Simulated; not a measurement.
# Bi2Yb2Sm, PBE: a self-consistent calculation at fixed positions

Program: an electronic-structure code (development build), plane waves with its own PAW datasets. The cell is a crystal's, with a point defect. It was generated, and needn't be a real material.

## Input

Lengths are in Å, energies in eV and positions fractional. Keys for the starting density, mixing and convergence are left out.

```yaml
crystal:
  lattice:
    - [4.626234, -0.014261, -0.010129]
    - [-2.325467, 4.07811, -0.033565]
    - [-0.018561, -0.081739, 8.490668]
  atoms:
    - { symbol: Bi, position: [0.334024, 0.668214, 0.245717] }
    - { symbol: Bi, position: [0.63896, 0.312768, 0.744257] }
    - { symbol: Yb, position: [0.370466, 0.692712, 0.757877], spin: 1.0 }
    - { symbol: Yb, position: [0.665767, 0.312078, 0.25105], spin: 1.0 }
    - { symbol: Sm, position: [0.001392, 0.01141, 0.003405], spin: 5.0 }
kpoints:
  mp_grid: { grid: [5, 5, 2], shift: [0.0, 0.5, 0.5] }
magnetization:
  spin_polarized: true
scf:
  occupations: { method: gaussian, width: 0.1899 }
hamiltonian:
  pseudopotentials: { kind: paw }
  xc: pbe
basis:
  ecutwfc: 420
```

## Result

- Free energy: -60626.5804 eV per cell, -12125.3161 eV per atom (its zero depends on the PAW datasets)
- Energy extrapolated to zero smearing: -60626.4961 eV per cell
- Valence electrons: 94
- k-points at the start of the run: 25
- Spin: collinear
- Total spin moment of the cell: about 6.0 μB

Electrons near each atom are the smooth valence density's integral over a sphere (radii in Å: Bi 1.40, Yb 1.40, Sm 1.40). The spheres may overlap, only waves up to 11 Å⁻¹ are summed, and the values aren't ionic charges. The spin moments are the program's own, from other spheres that don't overlap.

| Atom | Electrons | Spin moment, μB |
|---|---|---|
| Bi 1 | 13.29 | -0.03 |
| Bi 2 | 13.28 | -0.03 |
| Yb 3 | 22.40 | -0.10 |
| Yb 4 | 22.36 | -0.09 |
| Sm 5 | 13.82 | 5.83 |

Long-wave Fourier components of the smooth valence density, as its integral over the cell times exp(-iG·r), in electrons:

| h k l | d, Å | Re | Im |
|---|---|---|---|
| 0 0 1 | 8.489 | 15.4 | -0.34 |
| 0 0 2 | 4.245 | -48.9 | 0.31 |
| 0 1 0 | 4.070 | -11.9 | -1.13 |
| 1 -1 0 | 4.033 | -18.7 | 2.41 |
| 1 0 0 | 4.011 | -23.3 | 1.50 |
| 0 1 -1 | 3.698 | 26.7 | -0.61 |
| 1 -1 1 | 3.651 | -4.05 | 5.38 |
| 1 0 -1 | 3.646 | -3.49 | 3.55 |
| 0 1 1 | 3.643 | -6.69 | 2.09 |
| 1 -1 -1 | 3.635 | 23.8 | -1.21 |
| 1 0 1 | 3.608 | 22.9 | -6.15 |
| 0 1 -2 | 2.966 | 29.0 | 0.27 |
| 1 0 -2 | 2.935 | 35.7 | -0.56 |
| 1 -1 2 | 2.932 | 31.5 | -1.64 |

This state isn't known to be the ground state. An open f shell has many self-consistent states, and a run often ends in a higher one.
